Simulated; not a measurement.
# La2In2Pd4, r2SCAN: a self-consistent calculation at fixed positions

Program: an electronic-structure code (development build), plane waves with its own PAW datasets. The cell is strained, with displaced atoms. It was generated, and needn't be a real material.

## Input

Lengths are in Å, energies in eV and positions fractional. Keys for the starting density, mixing and convergence are left out.

```yaml
crystal:
  lattice:
    - [2.319386, 4.125836, -0.03949]
    - [-2.474119, 4.215171, -0.014123]
    - [-0.051087, -0.06234, 9.620495]
  atoms:
    - { symbol: La, position: [0.289113, 0.375693, 0.273393] }
    - { symbol: La, position: [0.643557, 0.666735, 0.75482] }
    - { symbol: In, position: [0.971342, 0.987408, 0.000194] }
    - { symbol: In, position: [0.989169, 0.964708, 0.500568] }
    - { symbol: Pd, position: [0.359931, 0.349558, 0.602357] }
    - { symbol: Pd, position: [0.625978, 0.713439, 0.070456] }
    - { symbol: Pd, position: [0.416864, 0.302068, 0.919069] }
    - { symbol: Pd, position: [0.703443, 0.615055, 0.41905] }
kpoints:
  mp_grid: { grid: [5, 4, 2], shift: [0.5, 0.0, 0.0] }
magnetization:
  spin_polarized: false
scf:
  occupations: { method: gaussian, width: 0.1537 }
  lower_state_search: "off"
hamiltonian:
  pseudopotentials: { kind: paw }
  xc: r2scan
basis:
  ecutwfc: 500
```

## Result

- Free energy: -51701.4668 eV per cell, -6462.6834 eV per atom (its zero depends on the PAW datasets)
- Energy extrapolated to zero smearing: -51701.4420 eV per cell
- Valence electrons: 120
- k-points at the start of the run: 22
- Spin: not polarised

Electrons near each atom are the smooth valence density's integral over a sphere (radii in Å: La 1.40, In 1.40, Pd 1.40). The spheres may overlap, only waves up to 11 Å⁻¹ are summed, and the values aren't ionic charges.

| Atom | Electrons |
|---|---|
| La 1 | 8.15 |
| La 2 | 8.17 |
| In 3 | 11.60 |
| In 4 | 11.50 |
| Pd 5 | 17.29 |
| Pd 6 | 17.28 |
| Pd 7 | 17.37 |
| Pd 8 | 17.31 |

Long-wave Fourier components of the smooth valence density, as the integral over the cell of the density times exp(-iG·r), in electrons:

| h k l | d, Å | Re | Im |
|---|---|---|---|
| 0 0 1 | 9.620 | 0.64 | 3.08 |
| 0 0 2 | 4.810 | 36.5 | 1.90 |
| 0 1 0 | 4.222 | -15.7 | 2.14 |
| 1 1 0 | 4.168 | -7.00 | 7.52 |
| 1 0 0 | 4.088 | -22.0 | 6.93 |
| 0 1 1 | 3.870 | 24.0 | 1.69 |
| 0 1 -1 | 3.862 | -4.93 | 0.63 |
| 1 1 -1 | 3.843 | 14.9 | -2.99 |
| 1 1 1 | 3.806 | -16.4 | 3.73 |
| 1 0 -1 | 3.784 | -19.2 | 8.84 |
| 1 0 1 | 3.741 | 1.86 | -5.24 |
| 0 0 3 | 3.207 | 8.82 | -0.82 |
| 0 1 2 | 3.178 | 13.5 | 1.26 |
| 1 1 -2 | 3.171 | 8.30 | 1.16 |

This state isn't known to be the ground state.
